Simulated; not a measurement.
# Ga2Mn6N2, PBE: a self-consistent calculation at fixed positions

Program: an electronic-structure code (development build), plane waves with its own PAW datasets. The cell is strained, with displaced atoms. It was generated, and needn't be a real material.

## Input

Lengths are in Å, energies in eV and positions fractional. Keys for the starting density, mixing and convergence are left out.

```yaml
crystal:
  lattice:
    - [7.914206, 0.061001, -0.168402]
    - [0.030501, 3.865405, -0.029422]
    - [-0.084201, -0.029422, 3.866765]
  atoms:
    - { symbol: Ga, position: [0.989058, 0.984318, 0.985743] }
    - { symbol: Ga, position: [0.47939, 0.014097, 0.065886] }
    - { symbol: Mn, position: [0.999414, 0.452192, 0.504562] }
    - { symbol: Mn, position: [0.483071, 0.502546, 0.480176] }
    - { symbol: Mn, position: [0.246394, 0.011228, 0.560041] }
    - { symbol: Mn, position: [0.76114, 0.019349, 0.510284] }
    - { symbol: Mn, position: [0.253779, 0.487183, 0.959181] }
    - { symbol: Mn, position: [0.742323, 0.51381, 0.005023] }
    - { symbol: "N", position: [0.246899, 0.513544, 0.510473] }
    - { symbol: "N", position: [0.747925, 0.533956, 0.511589] }
kpoints:
  mp_grid: { grid: [3, 5, 5], shift: [0.5, 0.5, 0.0] }
magnetization:
  spin_polarized: false
scf:
  occupations: { method: fermi_dirac }
  lower_state_search: "off"
hamiltonian:
  pseudopotentials: { kind: paw }
  xc: pbe
basis:
  ecutwfc: 420
```

## Result

- Free energy: -31727.7667 eV per cell, -3172.7767 eV per atom (its zero depends on the PAW datasets)
- Energy extrapolated to zero smearing: -31727.5059 eV per cell
- Valence electrons: 126
- k-points at the start of the run: 38
- Spin: not polarised

Electrons near each atom are the smooth valence density's integral over a sphere (radii in Å: Ga 1.40, Mn 1.40, N 1.02). The spheres may overlap, only waves up to 11 Å⁻¹ are summed, and the values aren't ionic charges.

| Atom | Electrons |
|---|---|
| Ga 1 | 12.17 |
| Ga 2 | 12.22 |
| Mn 3 | 14.94 |
| Mn 4 | 15.02 |
| Mn 5 | 15.17 |
| Mn 6 | 15.07 |
| Mn 7 | 15.37 |
| Mn 8 | 14.96 |
| N 9 | 5.29 |
| N 10 | 5.11 |

Long-wave Fourier components of the smooth valence density, as the integral over the cell of the density times exp(-iG·r), in electrons:

| h k l | d, Å | Re | Im |
|---|---|---|---|
| 1 0 0 | 7.908 | 0.47 | -2.23 |
| 2 0 0 | 3.954 | -11.6 | 7.05 |
| 0 1 0 | 3.865 | -10.4 | -4.34 |
| 0 0 1 | 3.864 | -11.3 | 4.03 |
| 1 0 -1 | 3.532 | -7.23 | -6.40 |
| 1 1 0 | 3.493 | 0.41 | -1.28 |
| 1 -1 0 | 3.452 | 4.28 | 2.46 |
| 1 0 1 | 3.414 | 4.76 | 6.87 |
| 2 0 -1 | 2.825 | 1.45 | 10.5 |
| 2 1 0 | 2.785 | 4.27 | 1.04 |
| 0 1 -1 | 2.753 | 3.21 | 4.03 |
| 2 -1 0 | 2.743 | 3.53 | 4.60 |
| 0 1 1 | 2.712 | 3.62 | 3.80 |
| 2 0 1 | 2.706 | 3.37 | -10.6 |

This state isn't known to be the ground state. Spin polarisation was switched off, and a magnetic state may lie much lower.
